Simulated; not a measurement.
# Bi2Ag4K5AsO4, r2SCAN: a self-consistent calculation at fixed positions

Program: an electronic-structure code (development build), plane waves with its own PAW datasets. The cell is a stack of two films. It was generated, and needn't be a real material.

## Input

Lengths are in Å, energies in eV and positions fractional. Keys for the starting density, mixing and convergence are left out.

```yaml
crystal:
  lattice:
    - [5.940819, 0.00416, 0.152554]
    - [-0.453649, -5.990085, 0.159551]
    - [0.313456, -0.34178, 11.641111]
  atoms:
    - { symbol: Bi, position: [0.50607, 0.389709, 0.067003] }
    - { symbol: Bi, position: [0.018861, 0.965864, 0.415426] }
    - { symbol: Ag, position: [0.755847, 0.17217, 0.234485] }
    - { symbol: Ag, position: [0.26183, 0.182262, 0.246466] }
    - { symbol: K, position: [0.49181, 0.693404, 0.350057] }
    - { symbol: K, position: [0.000606, 0.663673, 0.126698] }
    - { symbol: K, position: [0.016162, 0.459187, 0.552788] }
    - { symbol: K, position: [0.534449, 0.118282, 0.585876] }
    - { symbol: Ag, position: [0.080672, 0.544331, 0.878886] }
    - { symbol: Ag, position: [0.579052, 0.037381, 0.877816] }
    - { symbol: As, position: [0.572476, 0.538624, 0.740454] }
    - { symbol: K, position: [0.084718, 0.054967, 0.734517] }
    - { symbol: O, position: [0.279896, 0.571176, 0.737785] }
    - { symbol: O, position: [0.713616, 0.670972, 0.833052] }
    - { symbol: O, position: [0.622312, 0.246801, 0.739033] }
    - { symbol: O, position: [0.224199, 0.182649, 0.934008] }
kpoints:
  mp_grid: { grid: [3, 3, 2], shift: [0.5, 0.0, 0.0] }
magnetization:
  spin_polarized: false
scf:
  occupations: { method: fermi_dirac, width: 0.1322 }
  lower_state_search: "off"
hamiltonian:
  pseudopotentials: { kind: paw }
  xc: r2scan
basis:
  ecutwfc: 500
```

## Result

- Free energy: -70084.8556 eV per cell, -4380.3035 eV per atom (its zero depends on the PAW datasets)
- Energy extrapolated to zero smearing: -70084.7720 eV per cell
- Valence electrons: 190
- k-points at the start of the run: 10
- Spin: not polarised

Electrons near each atom are the smooth valence density's integral over a sphere (radii in Å: Bi 1.40, Ag 1.40, K 1.40, As 1.40, O 0.95). The spheres may overlap, only waves up to 11 Å⁻¹ are summed, and the values aren't ionic charges.

| Atom | Electrons |
|---|---|
| Bi 1 | 12.82 |
| Bi 2 | 13.03 |
| Ag 3 | 18.01 |
| Ag 4 | 18.16 |
| K 5 | 7.84 |
| K 6 | 7.84 |
| K 7 | 7.86 |
| K 8 | 8.08 |
| Ag 9 | 18.10 |
| Ag 10 | 18.07 |
| As 11 | 15.88 |
| K 12 | 7.84 |
| O 13 | 5.76 |
| O 14 | 5.83 |
| O 15 | 5.82 |
| O 16 | 5.42 |

Long-wave Fourier components of the smooth valence density, as its integral over the cell times exp(-iG·r), in electrons:

| h k l | d, Å | Re | Im |
|---|---|---|---|
| 0 0 1 | 11.615 | 21.0 | 12.1 |
| 0 1 0 | 5.982 | -1.18 | -31.6 |
| 1 0 0 | 5.916 | -11.3 | -0.40 |
| 0 0 2 | 5.807 | -41.1 | 24.4 |
| 0 1 1 | 5.448 | -34.5 | -30.1 |
| 1 0 1 | 5.397 | -16.6 | -12.5 |
| 0 1 -1 | 5.197 | 3.44 | 17.1 |
| 1 0 -1 | 5.155 | -7.55 | 12.4 |
| 1 -1 0 | 4.382 | -1.38 | -8.41 |
| 0 1 2 | 4.293 | -19.8 | 30.6 |
| 1 0 2 | 4.267 | 18.2 | 0.39 |
| 1 -1 -1 | 4.101 | -7.20 | 7.76 |
| 1 -1 1 | 4.099 | -13.9 | -19.4 |
| 0 1 -2 | 4.051 | 13.7 | 0.28 |

This state isn't known to be the ground state.
